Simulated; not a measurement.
# Ga8Sr4, PBEsol: a self-consistent calculation at fixed positions

Program: an electronic-structure code (development build), plane waves with its own PAW datasets. The cell is a known structure type with other elements put in, then strained and with its atoms displaced. It was generated, and needn't be a real material.

## Input

Lengths are in Å, energies in eV and positions fractional. Keys for the starting density, mixing and convergence are left out.

```yaml
crystal:
  lattice:
    - [4.41374, 0.06856, -0.131119]
    - [-2.147496, 3.919216, 0.176538]
    - [-0.53761, 0.525425, 18.97613]
  atoms:
    - { symbol: Ga, position: [0.343695, 0.641927, 0.16044] }
    - { symbol: Ga, position: [0.665026, 0.351839, 0.672737] }
    - { symbol: Ga, position: [0.323897, 0.661084, 0.339784] }
    - { symbol: Ga, position: [0.651108, 0.34931, 0.838756] }
    - { symbol: Sr, position: [0.013502, 0.985421, 0.997809] }
    - { symbol: Sr, position: [0.991087, 0.977321, 0.499803] }
    - { symbol: Ga, position: [0.365491, 0.673958, 0.613] }
    - { symbol: Ga, position: [0.686932, 0.287805, 0.12628] }
    - { symbol: Ga, position: [0.333408, 0.665323, 0.883319] }
    - { symbol: Ga, position: [0.660536, 0.323485, 0.388479] }
    - { symbol: Sr, position: [0.006178, 0.970977, 0.256642] }
    - { symbol: Sr, position: [0.982411, 0.969276, 0.752354] }
kpoints:
  mp_grid: { grid: [5, 5, 1], shift: [0.0, 0.0, 0.5] }
magnetization:
  spin_polarized: false
scf:
  occupations: { method: fermi_dirac }
  lower_state_search: "off"
hamiltonian:
  pseudopotentials: { kind: paw }
  xc: pbesol
basis:
  ecutwfc: 420
```

## Result

- Free energy: -43918.0600 eV per cell, -3659.8383 eV per atom (its zero depends on the PAW datasets)
- Energy extrapolated to zero smearing: -43917.9276 eV per cell
- Valence electrons: 144
- k-points at the start of the run: 13
- Spin: not polarised

Electrons near each atom are the smooth valence density's integral over a sphere (radii in Å: Ga 1.40, Sr 1.40). The spheres may overlap, only waves up to 11 Å⁻¹ are summed, and the values aren't ionic charges.

| Atom | Electrons |
|---|---|
| Ga 1 | 11.94 |
| Ga 2 | 11.95 |
| Ga 3 | 11.95 |
| Ga 4 | 11.96 |
| Sr 5 | 7.93 |
| Sr 6 | 7.97 |
| Ga 7 | 11.87 |
| Ga 8 | 11.90 |
| Ga 9 | 11.90 |
| Ga 10 | 11.89 |
| Sr 11 | 8.14 |
| Sr 12 | 8.13 |

Long-wave Fourier components of the smooth valence density, as its integral over the cell times exp(-iG·r), in electrons:

| h k l | d, Å | Re | Im |
|---|---|---|---|
| 0 0 1 | 18.929 | -0.49 | 0.20 |
| 0 0 2 | 9.464 | -18.2 | 2.13 |
| 0 0 3 | 6.309 | -2.64 | -1.47 |
| 0 0 4 | 4.732 | -39.8 | 3.47 |
| 0 1 0 | 3.947 | -17.5 | 2.61 |
| 0 1 1 | 3.909 | 3.97 | -3.91 |
| 1 0 0 | 3.903 | -19.2 | 1.31 |
| 1 0 -1 | 3.841 | 8.66 | 1.50 |
| 0 1 -1 | 3.821 | -2.97 | 0.69 |
| 1 0 1 | 3.804 | -6.14 | -3.39 |
| 1 -1 0 | 3.795 | -14.7 | -0.26 |
| 0 0 5 | 3.786 | -0.78 | 4.49 |
| 1 -1 -1 | 3.778 | -10.7 | -3.40 |
| 0 1 2 | 3.719 | 8.28 | 0.00 |

This state isn't known to be the ground state.
